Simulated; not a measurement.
# Sn3NiSr, a composed functional: a self-consistent calculation at fixed positions

Program: an electronic-structure code (development build), plane waves with its own PAW datasets. The cell is disordered. It was generated, and needn't be a real material.

## Input

Lengths are in Å, energies in eV and positions fractional. Keys for the starting density, mixing and convergence are left out.

```yaml
crystal:
  lattice:
    - [5.947172, -0.093322, 0.081464]
    - [-0.903067, 5.624206, 0.173786]
    - [0.850186, 0.119904, 3.708627]
  atoms:
    - { symbol: Sn, position: [0.101587, 0.463209, 0.986207] }
    - { symbol: Sn, position: [0.520182, 0.796352, 0.720973] }
    - { symbol: Sn, position: [0.18573, 0.874197, 0.345775] }
    - { symbol: Ni, position: [0.883817, 0.166897, 0.589212] }
    - { symbol: Sr, position: [0.546924, 0.360653, 0.223757] }
kpoints:
  mp_grid: { grid: [3, 3, 5], shift: [0.0, 0.0, 0.5] }
magnetization:
  spin_polarized: false
scf:
  occupations: { method: fermi_dirac }
  lower_state_search: "off"
hamiltonian:
  pseudopotentials: { kind: paw }
  xc: { exchange: { pbe: 0.7, b88: 0.3 }, correlation: pbesol }
basis:
  ecutwfc: 420
```

## Result

- Free energy: -27521.2085 eV per cell, -5504.2417 eV per atom (its zero depends on the PAW datasets)
- Energy extrapolated to zero smearing: -27521.1519 eV per cell
- Valence electrons: 70
- k-points at the start of the run: 23
- Spin: not polarised

Electrons near each atom are the smooth valence density's integral over a sphere (radii in Å: Sn 1.40, Ni 1.38, Sr 1.40). The spheres may overlap, only waves up to 11 Å⁻¹ are summed, and the values aren't ionic charges.

| Atom | Electrons |
|---|---|
| Sn 1 | 12.41 |
| Sn 2 | 12.44 |
| Sn 3 | 12.39 |
| Ni 4 | 17.44 |
| Sr 5 | 8.18 |

Long-wave Fourier components of the smooth valence density, as the integral over the cell of the density times exp(-iG·r), in electrons:

| h k l | d, Å | Re | Im |
|---|---|---|---|
| 1 0 0 | 5.681 | 7.39 | -3.01 |
| 0 1 0 | 5.599 | 3.56 | -3.36 |
| 1 -1 0 | 4.417 | -13.2 | 18.0 |
| 0 0 1 | 3.690 | -9.28 | 4.62 |
| 1 1 0 | 3.664 | 15.1 | -9.97 |
| 1 0 1 | 3.511 | -14.4 | -9.32 |
| 0 1 1 | 3.184 | -18.8 | 6.30 |
| 1 -1 1 | 3.041 | -26.9 | -5.45 |
| 0 1 -1 | 2.987 | -17.8 | -0.49 |
| 1 1 1 | 2.912 | -11.9 | 3.34 |
| 2 0 0 | 2.840 | 9.46 | -4.13 |
| 0 2 0 | 2.800 | -6.96 | 8.05 |
| 1 0 -1 | 2.798 | 6.67 | -7.73 |
| 2 -1 0 | 2.746 | -18.6 | 11.6 |

This state isn't known to be the ground state. Spin polarisation was switched off, and a magnetic state may lie much lower.
